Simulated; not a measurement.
# NaBr, r2SCAN: a self-consistent calculation at fixed positions

Program: an electronic-structure code (development build), plane waves with its own PAW datasets. The cell is a known structure type with other elements put in, then strained and with its atoms displaced. It was generated, and needn't be a real material.

## Input

Lengths are in Å, energies in eV and positions fractional. Keys for the starting density, mixing and convergence are left out.

```yaml
crystal:
  lattice:
    - [0.000666, 2.99324, 2.988336]
    - [3.009576, 0.001486, 2.987515]
    - [3.005573, 2.988415, 0.00549]
  atoms:
    - { symbol: Na, position: [0.990939, 0.896888, 0.063633] }
    - { symbol: Br, position: [0.475819, 0.532621, 0.565291] }
kpoints:
  mp_grid: { grid: [5, 5, 5], shift: [0.0, 0.0, 0.5] }
magnetization:
  spin_polarized: false
scf:
  occupations: { method: gaussian, width: 0.0885 }
  lower_state_search: "off"
hamiltonian:
  pseudopotentials: { kind: paw }
  xc: r2scan
basis:
  ecutwfc: 500
```

## Result

- Free energy: -4284.8898 eV per cell, -2142.4449 eV per atom (its zero depends on the PAW datasets)
- Energy extrapolated to zero smearing: -4284.8898 eV per cell
- Valence electrons: 16
- k-points at the start of the run: 63
- Spin: not polarised

Electrons near each atom are the smooth valence density's integral over a sphere (radii in Å: Na 1.40, Br 1.40). The spheres may overlap, only waves up to 11 Å⁻¹ are summed, and the values aren't ionic charges.

| Atom | Electrons |
|---|---|
| Na 1 | 8.29 |
| Br 2 | 6.16 |

Long-wave Fourier components of the smooth valence density, as the integral over the cell of the density times exp(-iG·r), in electrons:

| h k l | d, Å | Re | Im |
|---|---|---|---|
| 1 1 1 | 3.460 | 3.39 | 3.78 |
| 1 0 0 | 3.459 | 3.35 | -0.16 |
| 0 1 0 | 3.458 | 1.98 | 5.01 |
| 0 0 1 | 3.452 | 3.07 | -1.26 |
| 0 1 1 | 3.007 | 8.82 | -0.05 |
| 1 0 1 | 2.990 | 9.04 | -2.97 |
| 1 1 0 | 2.985 | 7.92 | 4.14 |
| 1 -1 0 | 2.122 | 5.57 | -2.75 |
| 1 2 1 | 2.120 | 4.01 | 3.92 |
| 1 1 2 | 2.119 | 6.19 | -1.29 |
| 1 0 -1 | 2.117 | 5.83 | 2.98 |
| 2 1 1 | 2.115 | 6.14 | 1.67 |
| 0 1 -1 | 2.110 | 3.73 | 5.01 |
| 0 2 1 | 1.812 | 2.86 | 4.11 |

This state isn't known to be the ground state.
